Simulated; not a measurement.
# Sm2Pd6, PBE: a self-consistent calculation at fixed positions

Program: an electronic-structure code (development build), plane waves with its own PAW datasets. The cell matches entry 1538047 of the Crystallography Open Database, at 0.995 times its volume per atom.

## Input

Lengths are in Å, energies in eV and positions fractional. Keys for the starting density, mixing and convergence are left out.

```yaml
crystal:
  lattice:
    - [4.09958083, 4.09958083, 0.0]
    - [4.09958083, -4.09958083, 0.0]
    - [0.0, 0.0, 4.09958083]
  atoms:
    - { symbol: Sm, position: [0.0, 0.0, 0.0], spin: 5.0 }
    - { symbol: Sm, position: [0.5, 0.5, 0.0], spin: 5.0 }
    - { symbol: Pd, position: [0.25, 0.75, 0.5], spin: 1.0 }
    - { symbol: Pd, position: [0.75, 0.25, 0.5], spin: 1.0 }
    - { symbol: Pd, position: [0.25, 0.25, 0.5], spin: 1.0 }
    - { symbol: Pd, position: [0.75, 0.75, 0.5], spin: 1.0 }
    - { symbol: Pd, position: [0.0, 0.5, 0.0], spin: 1.0 }
    - { symbol: Pd, position: [0.5, 0.0, 0.0], spin: 1.0 }
kpoints:
  mp_grid: { grid: [3, 3, 5], shift: [0.0, 0.0, 0.0] }
magnetization:
  spin_polarized: true
scf:
  occupations: { method: fermi_dirac, width: 0.0425 }
hamiltonian:
  pseudopotentials: { kind: paw }
  xc: pbe
basis:
  ecutwfc: 420
```

## Result

- Free energy: -58330.9824 eV per cell, -7291.3728 eV per atom (its zero depends on the PAW datasets)
- Energy extrapolated to zero smearing: -58330.9186 eV per cell
- Valence electrons: 140
- k-points at the start of the run: 23 (the crystal's symmetry wasn't imposed)
- Spin: collinear
- Total spin moment of the cell: about 10.6 μB

Electrons near each atom are the smooth valence density's integral over a sphere (radii in Å: Sm 1.40, Pd 1.40). The spheres may overlap, only waves up to 11 Å⁻¹ are summed, and the values aren't ionic charges. The spin moments are the program's own, from other spheres that don't overlap.

| Atom | Electrons | Spin moment, μB |
|---|---|---|
| Sm 1 | 13.94 | 5.27 |
| Sm 2 | 13.94 | 5.27 |
| Pd 3 | 17.35 | -0.06 |
| Pd 4 | 17.35 | -0.06 |
| Pd 5 | 17.35 | -0.07 |
| Pd 6 | 17.35 | -0.07 |
| Pd 7 | 17.35 | -0.07 |
| Pd 8 | 17.35 | -0.07 |

Long-wave Fourier components of the smooth valence density, as its integral over the cell times exp(-iG·r), in electrons:

| h k l | d, Å | Re | Im |
|---|---|---|---|
| 0 0 1 | 4.100 | -6.02 | 0.00 |
| 1 1 0 | 4.100 | -6.04 | 0.00 |
| 1 -1 0 | 4.100 | -6.04 | 0.00 |
| 0 2 0 | 2.899 | -5.89 | 0.00 |
| 1 1 1 | 2.899 | -5.87 | 0.00 |
| 1 1 -1 | 2.899 | -5.87 | 0.00 |
| 1 -1 1 | 2.899 | -5.87 | 0.00 |
| 1 -1 -1 | 2.899 | -5.87 | 0.00 |
| 2 0 0 | 2.899 | -5.89 | 0.00 |
| 0 2 1 | 2.367 | 68.7 | 0.00 |
| 0 2 -1 | 2.367 | 68.7 | 0.00 |
| 2 0 1 | 2.367 | 68.7 | 0.00 |
| 2 0 -1 | 2.367 | 68.7 | 0.00 |
| 0 0 2 | 2.050 | 56.6 | 0.00 |

This state isn't known to be the ground state. An open f shell has many self-consistent states, and a run often ends in a higher one.
